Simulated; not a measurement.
# F6KRb2Bi, PBE: a self-consistent calculation at fixed positions

Program: an electronic-structure code (development build), plane waves with its own PAW datasets. The cell is strained, with displaced atoms. It was generated, and needn't be a real material.

## Input

Lengths are in Å, energies in eV and positions fractional. Keys for the starting density, mixing and convergence are left out.

```yaml
crystal:
  lattice:
    - [-0.037274, 4.723017, 4.487657]
    - [4.637028, 0.011206, 4.439177]
    - [4.657862, 4.69537, -0.009627]
  atoms:
    - { symbol: F, position: [0.782098, 0.239695, 0.219862] }
    - { symbol: F, position: [0.247399, 0.774477, 0.244814] }
    - { symbol: F, position: [0.190581, 0.742147, 0.787804] }
    - { symbol: F, position: [0.747049, 0.231577, 0.776854] }
    - { symbol: F, position: [0.225535, 0.22718, 0.790194] }
    - { symbol: F, position: [0.783402, 0.75432, 0.257786] }
    - { symbol: K, position: [0.496714, 0.520415, 0.502691] }
    - { symbol: Rb, position: [0.265991, 0.222442, 0.256853] }
    - { symbol: Rb, position: [0.763078, 0.751176, 0.747219] }
    - { symbol: Bi, position: [0.013559, 0.995285, 0.009303] }
kpoints:
  mp_grid: { grid: [4, 4, 4], shift: [0.5, 0.5, 0.0] }
magnetization:
  spin_polarized: false
scf:
  occupations: { method: methfessel_paxton, width: 0.0201 }
  lower_state_search: "off"
hamiltonian:
  pseudopotentials: { kind: paw }
  xc: pbe
basis:
  ecutwfc: 420
```

## Result

- Free energy: -25327.6503 eV per cell, -2532.7650 eV per atom (its zero depends on the PAW datasets)
- Energy extrapolated to zero smearing: -25327.6503 eV per cell
- Valence electrons: 84
- k-points at the start of the run: 32
- Spin: not polarised

Electrons near each atom are the smooth valence density's integral over a sphere (radii in Å: F 0.96, K 1.40, Rb 1.40, Bi 1.40). The spheres may overlap, only waves up to 11 Å⁻¹ are summed, and the values aren't ionic charges.

| Atom | Electrons |
|---|---|
| F 1 | 6.72 |
| F 2 | 6.71 |
| F 3 | 6.71 |
| F 4 | 6.68 |
| F 5 | 6.77 |
| F 6 | 6.74 |
| K 7 | 8.00 |
| Rb 8 | 7.43 |
| Rb 9 | 7.44 |
| Bi 10 | 12.99 |

Long-wave Fourier components of the smooth valence density, as its integral over the cell times exp(-iG·r), in electrons:

| h k l | d, Å | Re | Im |
|---|---|---|---|
| 1 0 0 | 5.366 | 10.4 | -0.82 |
| 0 0 1 | 5.324 | 9.45 | -0.86 |
| 1 1 1 | 5.308 | 4.47 | -0.64 |
| 0 1 0 | 5.290 | 8.61 | 1.42 |
| 1 0 1 | 4.703 | 18.0 | -1.08 |
| 0 1 1 | 4.666 | 18.5 | -4.90 |
| 1 1 0 | 4.468 | 17.8 | 0.21 |
| 1 -1 0 | 3.318 | 12.1 | -3.57 |
| 1 1 2 | 3.307 | 11.5 | -5.16 |
| 2 1 1 | 3.253 | 11.2 | 1.19 |
| 1 0 -1 | 3.248 | 13.5 | -2.25 |
| 0 1 -1 | 3.226 | 11.8 | -0.98 |
| 1 2 1 | 3.207 | 11.4 | -3.78 |
| 2 0 1 | 2.833 | 8.22 | -1.88 |

This state isn't known to be the ground state.
